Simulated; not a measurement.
# TeK2Cl6, PBE: a self-consistent calculation at fixed positions

Program: an electronic-structure code (development build), plane waves with its own PAW datasets. The cell is strained, with displaced atoms. It was generated, and needn't be a real material.

## Input

Lengths are in Å, energies in eV and positions fractional. Keys for the starting density, mixing and convergence are left out.

```yaml
crystal:
  lattice:
    - [-0.128313, 7.318336, 0.091831]
    - [7.294919, -0.128313, 0.033469]
    - [3.559636, 3.530077, -4.953524]
  atoms:
    - { symbol: Te, position: [0.037189, 0.9846, 0.995267] }
    - { symbol: K, position: [0.233467, 0.765013, 0.479116] }
    - { symbol: K, position: [0.733686, 0.217946, 0.567575] }
    - { symbol: Cl, position: [0.271311, 0.283164, 0.509479] }
    - { symbol: Cl, position: [0.803832, 0.832167, 0.388416] }
    - { symbol: Cl, position: [0.318761, 0.239139, 0.009007] }
    - { symbol: Cl, position: [0.247635, 0.746286, 0.008409] }
    - { symbol: Cl, position: [0.712409, 0.688214, 0.060772] }
    - { symbol: Cl, position: [0.78773, 0.29178, 0.948879] }
kpoints:
  mp_grid: { grid: [3, 3, 4], shift: [0.5, 0.0, 0.0] }
magnetization:
  spin_polarized: false
scf:
  occupations: { method: fermi_dirac }
  lower_state_search: "off"
hamiltonian:
  pseudopotentials: { kind: paw }
  xc: pbe
basis:
  ecutwfc: 420
```

## Result

- Free energy: -16540.5895 eV per cell, -1837.8433 eV per atom (its zero depends on the PAW datasets)
- Energy extrapolated to zero smearing: -16540.5891 eV per cell
- Valence electrons: 76
- k-points at the start of the run: 19
- Spin: not polarised

Electrons near each atom are the smooth valence density's integral over a sphere (radii in Å: Te 1.40, K 1.40, Cl 1.28). The spheres may overlap, only waves up to 11 Å⁻¹ are summed, and the values aren't ionic charges.

| Atom | Electrons |
|---|---|
| Te 1 | 14.30 |
| K 2 | 7.79 |
| K 3 | 7.78 |
| Cl 4 | 6.25 |
| Cl 5 | 6.53 |
| Cl 6 | 6.14 |
| Cl 7 | 6.24 |
| Cl 8 | 6.13 |
| Cl 9 | 6.16 |

Long-wave Fourier components of the smooth valence density, as its integral over the cell times exp(-iG·r), in electrons:

| h k l | d, Å | Re | Im |
|---|---|---|---|
| 1 0 0 | 5.983 | 11.8 | -3.15 |
| 0 1 0 | 5.926 | 13.5 | 0.19 |
| 0 1 1 | 5.870 | 18.4 | 1.41 |
| 1 0 1 | 5.838 | 9.52 | -1.25 |
| 1 -1 0 | 5.257 | 8.60 | -7.16 |
| 1 1 1 | 5.075 | 9.79 | -4.67 |
| 0 0 1 | 5.015 | 11.3 | -1.74 |
| 2 0 1 | 3.657 | 13.5 | -1.20 |
| 1 -1 -1 | 3.649 | 12.8 | 0.35 |
| 0 2 1 | 3.646 | 12.8 | -2.65 |
| 1 1 0 | 3.612 | 15.3 | 2.14 |
| 1 -1 1 | 3.608 | 12.4 | -13.3 |
| 1 1 2 | 3.523 | 13.7 | 0.42 |
| 2 -1 0 | 3.166 | 2.79 | -3.88 |

This state isn't known to be the ground state.
